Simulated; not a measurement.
# Hf2Au, r2SCAN: a self-consistent calculation at fixed positions

Program: an electronic-structure code (development build), plane waves with its own PAW datasets. The cell is strained, with displaced atoms. It was generated, and needn't be a real material.

## Input

Lengths are in Å, energies in eV and positions fractional. Keys for the starting density, mixing and convergence are left out.

```yaml
crystal:
  lattice:
    - [-0.002718, 3.234023, -0.001097]
    - [3.243316, -0.002718, 0.002413]
    - [1.615965, 1.617623, -5.783991]
  atoms:
    - { symbol: Hf, position: [0.378262, 0.226322, 0.351129] }
    - { symbol: Hf, position: [0.675975, 0.50745, 0.714358] }
    - { symbol: Au, position: [0.887253, 0.877881, 0.045883] }
kpoints:
  mp_grid: { grid: [6, 6, 3], shift: [0.0, 0.0, 0.5] }
magnetization:
  spin_polarized: false
scf:
  occupations: { method: fermi_dirac }
  lower_state_search: "off"
hamiltonian:
  pseudopotentials: { kind: paw }
  xc: r2scan
basis:
  ecutwfc: 500
```

## Result

- Free energy: -44630.5404 eV per cell, -14876.8468 eV per atom (its zero depends on the PAW datasets)
- Energy extrapolated to zero smearing: -44630.5144 eV per cell
- Valence electrons: 71
- k-points at the start of the run: 56
- Spin: not polarised

Electrons near each atom are the smooth valence density's integral over a sphere (radii in Å: Hf 1.40, Au 1.40). The spheres may overlap, only waves up to 11 Å⁻¹ are summed, and the values aren't ionic charges.

| Atom | Electrons |
|---|---|
| Hf 1 | 24.03 |
| Hf 2 | 23.96 |
| Au 3 | 18.12 |

Long-wave Fourier components of the smooth valence density, as the integral over the cell of the density times exp(-iG·r), in electrons:

| h k l | d, Å | Re | Im |
|---|---|---|---|
| 0 0 1 | 5.785 | -2.96 | -0.78 |
| 0 1 0 | 3.124 | -6.38 | -8.35 |
| 0 1 1 | 3.122 | -1.79 | -3.57 |
| 1 0 1 | 3.115 | -4.94 | 11.3 |
| 1 0 0 | 3.114 | -11.6 | 11.5 |
| 0 0 2 | 2.892 | -10.7 | 2.60 |
| 0 1 -1 | 2.484 | 19.4 | 33.5 |
| 0 1 2 | 2.480 | 36.7 | 14.2 |
| 1 0 2 | 2.479 | 34.5 | -15.2 |
| 1 0 -1 | 2.477 | 34.5 | 9.08 |
| 1 -1 0 | 2.292 | 23.5 | -24.1 |
| 1 1 1 | 2.288 | 27.8 | 20.2 |
| 1 -1 1 | 2.132 | 3.94 | 6.31 |
| 1 -1 -1 | 2.130 | -0.82 | 10.4 |

This state isn't known to be the ground state.
